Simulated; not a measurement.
# Ba2O6TbSb, PBE: a self-consistent calculation at fixed positions

Program: an electronic-structure code (development build), plane waves with its own PAW datasets. The cell is strained, with displaced atoms. It was generated, and needn't be a real material.

## Input

Lengths are in Å, energies in eV and positions fractional. Keys for the starting density, mixing and convergence are left out.

```yaml
crystal:
  lattice:
    - [0.106019, 4.242895, 4.081185]
    - [4.273899, -0.045636, 4.232839]
    - [4.212246, 4.332897, 0.016017]
  atoms:
    - { symbol: Ba, position: [0.244159, 0.246282, 0.26143] }
    - { symbol: Ba, position: [0.765816, 0.752483, 0.735619] }
    - { symbol: O, position: [0.770972, 0.245091, 0.221495] }
    - { symbol: O, position: [0.228284, 0.767302, 0.24113] }
    - { symbol: O, position: [0.241127, 0.756747, 0.758965] }
    - { symbol: O, position: [0.770859, 0.224246, 0.760056] }
    - { symbol: O, position: [0.231049, 0.238121, 0.765136] }
    - { symbol: O, position: [0.740463, 0.769721, 0.250086] }
    - { symbol: Tb, position: [0.487533, 0.513367, 0.508799] }
    - { symbol: Sb, position: [0.012039, 0.007448, 0.987749] }
kpoints:
  mp_grid: { grid: [4, 4, 4], shift: [0.0, 0.0, 0.0] }
magnetization:
  spin_polarized: false
scf:
  occupations: { method: fermi_dirac }
  lower_state_search: "off"
hamiltonian:
  pseudopotentials: { kind: paw }
  xc: pbe
basis:
  ecutwfc: 420
```

## Result

- Free energy: -31736.7645 eV per cell, -3173.6765 eV per atom (its zero depends on the PAW datasets)
- Energy extrapolated to zero smearing: -31736.3302 eV per cell
- Valence electrons: 90
- k-points at the start of the run: 36
- Spin: not polarised

Electrons near each atom are the smooth valence density's integral over a sphere (radii in Å: Ba 1.40, O 0.95, Tb 1.40, Sb 1.40). The spheres may overlap, only waves up to 11 Å⁻¹ are summed, and the values aren't ionic charges.

| Atom | Electrons |
|---|---|
| Ba 1 | 7.37 |
| Ba 2 | 7.37 |
| O 3 | 5.70 |
| O 4 | 5.69 |
| O 5 | 5.75 |
| O 6 | 5.69 |
| O 7 | 5.79 |
| O 8 | 5.69 |
| Tb 9 | 17.24 |
| Sb 10 | 13.98 |

Long-wave Fourier components of the smooth valence density, as its integral over the cell times exp(-iG·r), in electrons:

| h k l | d, Å | Re | Im |
|---|---|---|---|
| 0 1 0 | 4.968 | -0.31 | 0.72 |
| 1 1 1 | 4.897 | -1.45 | 0.43 |
| 0 0 1 | 4.867 | -2.15 | 1.71 |
| 1 0 0 | 4.732 | 0.09 | -2.00 |
| 1 0 1 | 4.309 | 24.9 | 1.31 |
| 0 1 1 | 4.187 | 24.6 | -2.91 |
| 1 1 0 | 4.145 | 24.7 | -1.93 |
| 0 1 -1 | 3.037 | 18.4 | -2.56 |
| 1 1 2 | 3.020 | 18.3 | -2.34 |
| 1 2 1 | 3.007 | 18.1 | -2.16 |
| 1 -1 0 | 2.986 | 18.1 | 2.92 |
| 2 1 1 | 2.940 | 17.8 | -2.55 |
| 1 0 -1 | 2.888 | 17.3 | -0.33 |
| 1 -1 1 | 2.608 | -4.29 | -0.57 |

This state isn't known to be the ground state.
